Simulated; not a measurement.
# BP2, PBE: a self-consistent calculation at fixed positions

Program: an electronic-structure code (development build), plane waves with its own PAW datasets. The cell is a crystal's, with a point defect. It was generated, and needn't be a real material.

## Input

Lengths are in Å, energies in eV and positions fractional. Keys for the starting density, mixing and convergence are left out.

```yaml
crystal:
  lattice:
    - [-2.252792, 4.578485, 2.299551]
    - [2.287401, 0.021716, 2.290728]
    - [2.289271, 2.297559, 0.019846]
  atoms:
    - { symbol: B, position: [0.496564, 0.486653, 0.99076] }
    - { symbol: P, position: [0.121502, 0.377502, 0.268718] }
    - { symbol: P, position: [0.624672, 0.886981, 0.251149] }
kpoints:
  mp_grid: { grid: [4, 7, 7], shift: [0.5, 0.0, 0.0] }
magnetization:
  spin_polarized: false
scf:
  occupations: { method: fermi_dirac, width: 0.0647 }
  lower_state_search: "off"
hamiltonian:
  pseudopotentials: { kind: paw }
  xc: pbe
basis:
  ecutwfc: 420
```

## Result

- Free energy: -1666.1748 eV per cell, -555.3916 eV per atom (its zero depends on the PAW datasets)
- Energy extrapolated to zero smearing: -1666.1639 eV per cell
- Valence electrons: 13
- k-points at the start of the run: 98
- Spin: not polarised

Electrons near each atom are the smooth valence density's integral over a sphere (radii in Å: B 1.15, P 1.39). The spheres may overlap, only waves up to 11 Å⁻¹ are summed, and the values aren't ionic charges.

| Atom | Electrons |
|---|---|
| B 1 | 3.20 |
| P 2 | 4.12 |
| P 3 | 4.79 |

Long-wave Fourier components of the smooth valence density, as its integral over the cell times exp(-iG·r), in electrons:

| h k l | d, Å | Re | Im |
|---|---|---|---|
| 1 0 0 | 5.265 | -2.28 | 0.02 |
| 0 1 1 | 2.764 | -1.15 | -0.21 |
| 1 0 1 | 2.754 | -1.28 | 0.06 |
| 0 1 0 | 2.748 | -1.13 | -0.09 |
| 1 1 1 | 2.659 | 1.39 | 2.69 |
| 2 0 0 | 2.633 | 1.24 | -2.30 |
| 0 0 1 | 2.629 | 1.01 | -2.35 |
| 1 -1 0 | 2.626 | 1.01 | 2.34 |
| 2 0 1 | 2.288 | -0.64 | 0.13 |
| 1 1 0 | 2.283 | -0.63 | 0.14 |
| 1 -1 -1 | 2.280 | -0.60 | -0.28 |
| 2 1 1 | 2.113 | -0.66 | -0.20 |
| 1 0 -1 | 2.086 | -0.65 | 0.01 |
| 2 -1 0 | 2.086 | -0.60 | -0.02 |

This state isn't known to be the ground state.
